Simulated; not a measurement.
# As4Nb5Pd4, PBE: a self-consistent calculation at fixed positions

Program: an electronic-structure code (development build), plane waves with its own PAW datasets. The cell is strained, with displaced atoms. It was generated, and needn't be a real material.

## Input

Lengths are in Å, energies in eV and positions fractional. Keys for the starting density, mixing and convergence are left out.

```yaml
crystal:
  lattice:
    - [-0.054158, -0.061684, 3.797999]
    - [5.371949, -5.340312, 1.909378]
    - [5.302726, 5.216931, -2.058772]
  atoms:
    - { symbol: As, position: [0.242303, 0.815071, 0.319772] }
    - { symbol: As, position: [0.065889, 0.717069, 0.835932] }
    - { symbol: As, position: [0.74558, 0.199176, 0.715448] }
    - { symbol: As, position: [0.97824, 0.302226, 0.20891] }
    - { symbol: Nb, position: [0.357131, 0.977578, 0.656706] }
    - { symbol: Nb, position: [0.290291, 0.318487, 0.918201] }
    - { symbol: Nb, position: [0.586552, 0.106828, 0.290509] }
    - { symbol: Nb, position: [0.635358, 0.75113, 0.074429] }
    - { symbol: Pd, position: [0.136798, 0.305103, 0.543029] }
    - { symbol: Pd, position: [0.486243, 0.489331, 0.295588] }
    - { symbol: Pd, position: [0.919894, 0.685512, 0.501804] }
    - { symbol: Pd, position: [0.666727, 0.521908, 0.726057] }
    - { symbol: Nb, position: [0.994039, 0.021276, 0.997802] }
kpoints:
  mp_grid: { grid: [5, 3, 3], shift: [0.0, 0.0, 0.5] }
magnetization:
  spin_polarized: false
scf:
  occupations: { method: fermi_dirac, width: 0.0257 }
  lower_state_search: "off"
hamiltonian:
  pseudopotentials: { kind: paw }
  xc: pbe
basis:
  ecutwfc: 420
```

## Result

- Free energy: -70080.8906 eV per cell, -5390.8377 eV per atom (its zero depends on the PAW datasets)
- Energy extrapolated to zero smearing: -70080.8863 eV per cell
- Valence electrons: 197
- k-points at the start of the run: 23
- Spin: not polarised

Electrons near each atom are the smooth valence density's integral over a sphere (radii in Å: As 1.40, Nb 1.40, Pd 1.40). The spheres may overlap, only waves up to 11 Å⁻¹ are summed, and the values aren't ionic charges.

| Atom | Electrons |
|---|---|
| As 1 | 14.46 |
| As 2 | 14.56 |
| As 3 | 14.98 |
| As 4 | 14.78 |
| Nb 5 | 11.32 |
| Nb 6 | 11.39 |
| Nb 7 | 11.45 |
| Nb 8 | 11.43 |
| Pd 9 | 17.75 |
| Pd 10 | 17.56 |
| Pd 11 | 17.49 |
| Pd 12 | 17.60 |
| Nb 13 | 11.61 |

Long-wave Fourier components of the smooth valence density, as its integral over the cell times exp(-iG·r), in electrons:

| h k l | d, Å | Re | Im |
|---|---|---|---|
| 0 1 0 | 7.571 | -15.6 | -5.26 |
| 0 0 1 | 7.392 | -15.5 | 3.67 |
| 0 1 1 | 5.335 | 13.9 | -0.85 |
| 0 1 -1 | 5.245 | 8.80 | 3.32 |
| 0 2 0 | 3.786 | -25.5 | -0.83 |
| 0 0 2 | 3.696 | -24.7 | 1.45 |
| 1 0 -1 | 3.609 | 8.42 | -6.28 |
| 1 1 -1 | 3.607 | 15.8 | 9.30 |
| 1 1 0 | 3.544 | 5.09 | -7.31 |
| 1 0 0 | 3.532 | 10.6 | 0.11 |
| 0 2 1 | 3.393 | 17.1 | 3.64 |
| 0 2 -1 | 3.346 | -12.5 | 1.88 |
| 0 1 2 | 3.344 | -5.71 | 5.29 |
| 0 1 -2 | 3.299 | 25.6 | 16.7 |

This state isn't known to be the ground state.
